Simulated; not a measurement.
# S4Cl4Nb2, PBE: a self-consistent calculation at fixed positions

Program: an electronic-structure code (development build), plane waves with its own PAW datasets. The cell is strained, with displaced atoms. It was generated, and needn't be a real material.

## Input

Lengths are in Å, energies in eV and positions fractional. Keys for the starting density, mixing and convergence are left out.

```yaml
crystal:
  lattice:
    - [-0.725831, -0.007504, 6.279574]
    - [-0.374186, -5.690552, 3.145089]
    - [5.967283, 0.00903, 3.174639]
  atoms:
    - { symbol: S, position: [0.857421, 0.005658, 0.324935] }
    - { symbol: S, position: [0.13535, 0.993231, 0.65912] }
    - { symbol: Cl, position: [0.426043, 0.603703, 0.240581] }
    - { symbol: Cl, position: [0.963996, 0.605016, 0.741055] }
    - { symbol: Cl, position: [0.576425, 0.418199, 0.772325] }
    - { symbol: Cl, position: [0.010113, 0.422135, 0.253562] }
    - { symbol: Nb, position: [0.132104, 0.739548, 0.988677] }
    - { symbol: Nb, position: [0.869711, 0.263094, 0.000307] }
    - { symbol: S, position: [0.668528, 0.003758, 0.185436] }
    - { symbol: S, position: [0.298634, 0.007994, 0.868099] }
kpoints:
  mp_grid: { grid: [4, 3, 3], shift: [0.0, 0.0, 0.0] }
magnetization:
  spin_polarized: false
scf:
  occupations: { method: fermi_dirac }
  lower_state_search: "off"
hamiltonian:
  pseudopotentials: { kind: paw }
  xc: pbe
basis:
  ecutwfc: 420
```

## Result

- Free energy: -17039.1750 eV per cell, -1703.9175 eV per atom (its zero depends on the PAW datasets)
- Energy extrapolated to zero smearing: -17039.1744 eV per cell
- Valence electrons: 78
- k-points at the start of the run: 19
- Spin: not polarised

Electrons near each atom are the smooth valence density's integral over a sphere (radii in Å: S 1.32, Cl 1.28, Nb 1.40). The spheres may overlap, only waves up to 11 Å⁻¹ are summed, and the values aren't ionic charges.

| Atom | Electrons |
|---|---|
| S 1 | 5.88 |
| S 2 | 5.39 |
| Cl 3 | 6.19 |
| Cl 4 | 6.17 |
| Cl 5 | 6.23 |
| Cl 6 | 6.18 |
| Nb 7 | 11.32 |
| Nb 8 | 11.37 |
| S 9 | 5.92 |
| S 10 | 5.67 |

Long-wave Fourier components of the smooth valence density, as the integral over the cell of the density times exp(-iG·r), in electrons:

| h k l | d, Å | Re | Im |
|---|---|---|---|
| 0 0 1 | 6.292 | 22.8 | -0.46 |
| 0 1 0 | 5.687 | -2.06 | 1.20 |
| 1 1 0 | 5.234 | 17.1 | -1.07 |
| 1 0 0 | 5.219 | 17.0 | 0.67 |
| 1 1 1 | 4.872 | 16.0 | -0.06 |
| 1 0 1 | 4.871 | 13.8 | 0.45 |
| 0 1 -1 | 4.227 | -0.44 | 0.32 |
| 0 1 1 | 4.211 | -2.07 | -1.25 |
| 1 1 -1 | 3.506 | 4.35 | -1.97 |
| 1 0 -1 | 3.496 | 1.87 | -1.71 |
| 1 0 2 | 3.193 | 9.17 | -2.71 |
| 1 2 0 | 3.192 | -10.9 | 0.81 |
| 1 1 2 | 3.190 | 8.84 | -0.33 |
| 1 -1 0 | 3.182 | -11.4 | -0.89 |

This state isn't known to be the ground state.
